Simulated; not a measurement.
# PbO3I, r2SCAN: a self-consistent calculation at fixed positions

Program: an electronic-structure code (development build), plane waves with its own PAW datasets. The cell is a known structure type with other elements put in, at an estimated volume. It was generated, and needn't be a real material.

## Input

Lengths are in Å, energies in eV and positions fractional. Keys for the starting density, mixing and convergence are left out.

```yaml
crystal:
  lattice:
    - [3.319969, 3.323915, 0.0]
    - [3.319969, -3.323915, 0.0]
    - [0.0, 0.0, -4.660357]
  atoms:
    - { symbol: Pb, position: [0.0, 0.0, 0.0] }
    - { symbol: O, position: [0.482, 0.038, 0.5] }
    - { symbol: O, position: [0.962, 0.518, 0.5] }
    - { symbol: O, position: [0.48, 0.52, 0.0] }
    - { symbol: I, position: [0.469, 0.531, 0.5] }
kpoints:
  mp_grid: { grid: [4, 4, 4], shift: [0.5, 0.5, 0.0] }
magnetization:
  spin_polarized: false
scf:
  occupations: { method: fermi_dirac }
  lower_state_search: "off"
hamiltonian:
  pseudopotentials: { kind: paw }
  xc: r2scan
basis:
  ecutwfc: 500
```

## Result

- Free energy: -21146.3558 eV per cell, -4229.2712 eV per atom (its zero depends on the PAW datasets)
- Energy extrapolated to zero smearing: -21146.3287 eV per cell
- Valence electrons: 49
- k-points at the start of the run: 18
- Spin: not polarised

Electrons near each atom are the smooth valence density's integral over a sphere (radii in Å: Pb 1.40, O 0.95, I 1.40). The spheres may overlap, only waves up to 11 Å⁻¹ are summed, and the values aren't ionic charges.

| Atom | Electrons |
|---|---|
| Pb 1 | 11.54 |
| O 2 | 5.45 |
| O 3 | 5.45 |
| O 4 | 5.45 |
| I 5 | 14.73 |

Long-wave Fourier components of the smooth valence density, as its integral over the cell times exp(-iG·r), in electrons:

| h k l | d, Å | Re | Im |
|---|---|---|---|
| 0 1 0 | 4.698 | -8.17 | 2.55 |
| 1 0 0 | 4.698 | -8.17 | -2.55 |
| 0 0 1 | 4.660 | -8.30 | 0.00 |
| 1 -1 0 | 3.324 | 13.6 | 1.98 |
| 1 1 0 | 3.320 | 14.0 | 0.00 |
| 0 1 1 | 3.309 | 13.9 | -0.88 |
| 0 1 -1 | 3.309 | 13.9 | -0.88 |
| 1 0 1 | 3.309 | 13.9 | 0.88 |
| 1 0 -1 | 3.309 | 13.9 | 0.88 |
| 1 -1 1 | 2.706 | 10.0 | 0.42 |
| 1 -1 -1 | 2.706 | 10.0 | 0.42 |
| 1 1 1 | 2.704 | 9.92 | 0.00 |
| 1 1 -1 | 2.704 | 9.92 | 0.00 |
| 0 2 0 | 2.349 | 23.1 | -6.40 |

This state isn't known to be the ground state.
